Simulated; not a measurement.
# Tb2Pt4, PBE: a self-consistent calculation at fixed positions

Program: an electronic-structure code (development build), plane waves with its own PAW datasets. The cell matches entry 1537898 of the Crystallography Open Database, at 1.045 times its volume per atom.

## Input

Lengths are in Å, energies in eV and positions fractional. Keys for the starting density, mixing and convergence are left out.

```yaml
crystal:
  lattice:
    - [0.0, 3.86531176, 3.86531176]
    - [3.86531176, 0.0, 3.86531176]
    - [3.86531176, 3.86531176, 0.0]
  atoms:
    - { symbol: Tb, position: [0.0, 0.0, 0.0] }
    - { symbol: Tb, position: [0.25, 0.25, 0.25] }
    - { symbol: Pt, position: [0.625, 0.625, 0.625] }
    - { symbol: Pt, position: [0.125, 0.625, 0.625] }
    - { symbol: Pt, position: [0.625, 0.625, 0.125] }
    - { symbol: Pt, position: [0.625, 0.125, 0.625] }
kpoints:
  mp_grid: { grid: [4, 4, 4], shift: [0.0, 0.0, 0.0] }
magnetization:
  spin_polarized: true
scf:
  occupations: { method: methfessel_paxton, width: 0.0273 }
hamiltonian:
  pseudopotentials: { kind: paw }
  xc: pbe
basis:
  ecutwfc: 420
```

## Result

- Free energy: -69986.0754 eV per cell, -11664.3459 eV per atom (its zero depends on the PAW datasets)
- Energy extrapolated to zero smearing: -69986.0753 eV per cell
- Valence electrons: 110
- k-points at the start of the run: 8
- Spin: collinear
- Total spin moment of the cell: about 11.8 μB

Electrons near each atom are the smooth valence density's integral over a sphere (radii in Å: Tb 1.40, Pt 1.40). The spheres may overlap, only waves up to 11 Å⁻¹ are summed, and the values aren't ionic charges. The spin moments are the program's own, from other spheres that don't overlap.

| Atom | Electrons | Spin moment, μB |
|---|---|---|
| Tb 1 | 16.75 | 5.81 |
| Tb 2 | 16.75 | 5.81 |
| Pt 3 | 17.07 | 0.02 |
| Pt 4 | 17.07 | 0.02 |
| Pt 5 | 17.07 | 0.02 |
| Pt 6 | 17.07 | 0.02 |

Long-wave Fourier components of the smooth valence density, as its integral over the cell times exp(-iG·r), in electrons:

| h k l | d, Å | Re | Im |
|---|---|---|---|
| 0 0 1 | 4.463 | -5.44 | 5.44 |
| 0 1 0 | 4.463 | -5.44 | 5.44 |
| 1 0 0 | 4.463 | -5.44 | 5.44 |
| 1 1 1 | 4.463 | -5.44 | -5.44 |
| 0 1 -1 | 2.733 | 21.2 | 0.00 |
| 1 0 -1 | 2.733 | 21.2 | 0.00 |
| 1 1 2 | 2.733 | 21.2 | 0.00 |
| 1 2 1 | 2.733 | 21.2 | 0.00 |
| 1 -1 0 | 2.733 | 21.2 | 0.00 |
| 2 1 1 | 2.733 | 21.2 | 0.00 |
| 0 1 2 | 2.331 | 20.7 | 20.7 |
| 0 2 1 | 2.331 | 20.7 | 20.7 |
| 1 0 2 | 2.331 | 20.7 | 20.7 |
| 1 1 -1 | 2.331 | 20.7 | -20.7 |

This state isn't known to be the ground state. An open f shell has many self-consistent states, and a run often ends in a higher one.
